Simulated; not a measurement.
# Ir3Si4, a composed functional: a self-consistent calculation at fixed positions

Program: an electronic-structure code (development build), plane waves with its own PAW datasets. The system is an isolated atom, molecule or cluster in a periodic box.

## Input

Lengths are in Å, energies in eV and positions fractional. Keys for the starting density, mixing and convergence are left out.

```yaml
crystal:
  lattice:
    - [14.248845, 0.0, 0.0]
    - [0.0, 13.120199, 0.0]
    - [0.0, 0.0, 15.295954]
  atoms:
    - { symbol: Ir, position: [0.448146976, 0.489509182, 0.589377439], spin: 1 }
    - { symbol: Si, position: [0.359242486, 0.625874619, 0.573687958] }
    - { symbol: Si, position: [0.530457221, 0.480240093, 0.458906376] }
    - { symbol: Ir, position: [0.509574734, 0.425993988, 0.320908376], spin: 1 }
    - { symbol: Ir, position: [0.655508946, 0.463932467, 0.547654801], spin: 1 }
    - { symbol: Si, position: [0.581225008, 0.471638089, 0.679091624] }
    - { symbol: Si, position: [0.344491054, 0.374125381, 0.650477303] }
kpoints:
  mp_grid: { grid: [1, 1, 1], shift: [0.0, 0.0, 0.0] }
magnetization:
  spin_polarized: true
scf:
  occupations: { method: fermi_dirac }
hamiltonian:
  pseudopotentials: { kind: paw }
  xc: { exchange: r2scan, correlation: pbesol }
total_charge: 1
basis:
  ecutwfc: 500
```

## Result

- Free energy: -38431.8717 eV per cell, -5490.2674 eV per atom (its zero depends on the PAW datasets)
- Energy extrapolated to zero smearing: -38431.8150 eV per cell
- Valence electrons: 66
- k-points at the start of the run: 1
- Spin: collinear
- Total spin moment of the cell: about 1.9 μB

Electrons near each atom are the smooth valence density's integral over a sphere (radii in Å: Ir 1.40, Si 1.40). The spheres may overlap, only waves up to 11 Å⁻¹ are summed, and the values aren't ionic charges. The spin moments are the program's own, from other spheres that don't overlap.

| Atom | Electrons | Spin moment, μB |
|---|---|---|
| Ir 1 | 16.30 | -0.03 |
| Si 2 | 3.04 | 0.01 |
| Si 3 | 3.80 | -0.01 |
| Ir 4 | 15.60 | 1.13 |
| Ir 5 | 15.93 | -0.14 |
| Si 6 | 3.29 | 0.04 |
| Si 7 | 2.86 | 0.01 |

Long-wave Fourier components of the smooth valence density, as its integral over the cell times exp(-iG·r), in electrons:

| h k l | d, Å | Re | Im |
|---|---|---|---|
| 0 0 1 | 15.296 | -47.6 | 5.91 |
| 1 0 0 | 14.249 | -52.5 | 6.04 |
| 0 1 0 | 13.120 | -59.2 | -13.1 |
| 1 0 1 | 10.426 | 38.2 | -7.01 |
| 1 0 -1 | 10.426 | 34.7 | -5.15 |
| 0 1 1 | 9.959 | 39.6 | 1.84 |
| 0 1 -1 | 9.959 | 46.6 | 13.0 |
| 1 1 0 | 9.652 | 50.7 | 3.77 |
| 1 -1 0 | 9.652 | 44.1 | -18.0 |
| 1 1 1 | 8.163 | -32.9 | 2.08 |
| 1 1 -1 | 8.163 | -40.2 | -0.33 |
| 1 -1 1 | 8.163 | -35.1 | 14.2 |
| 1 -1 -1 | 8.163 | -24.9 | 11.0 |
| 0 0 2 | 7.648 | 11.7 | -17.0 |

This state isn't known to be the ground state.
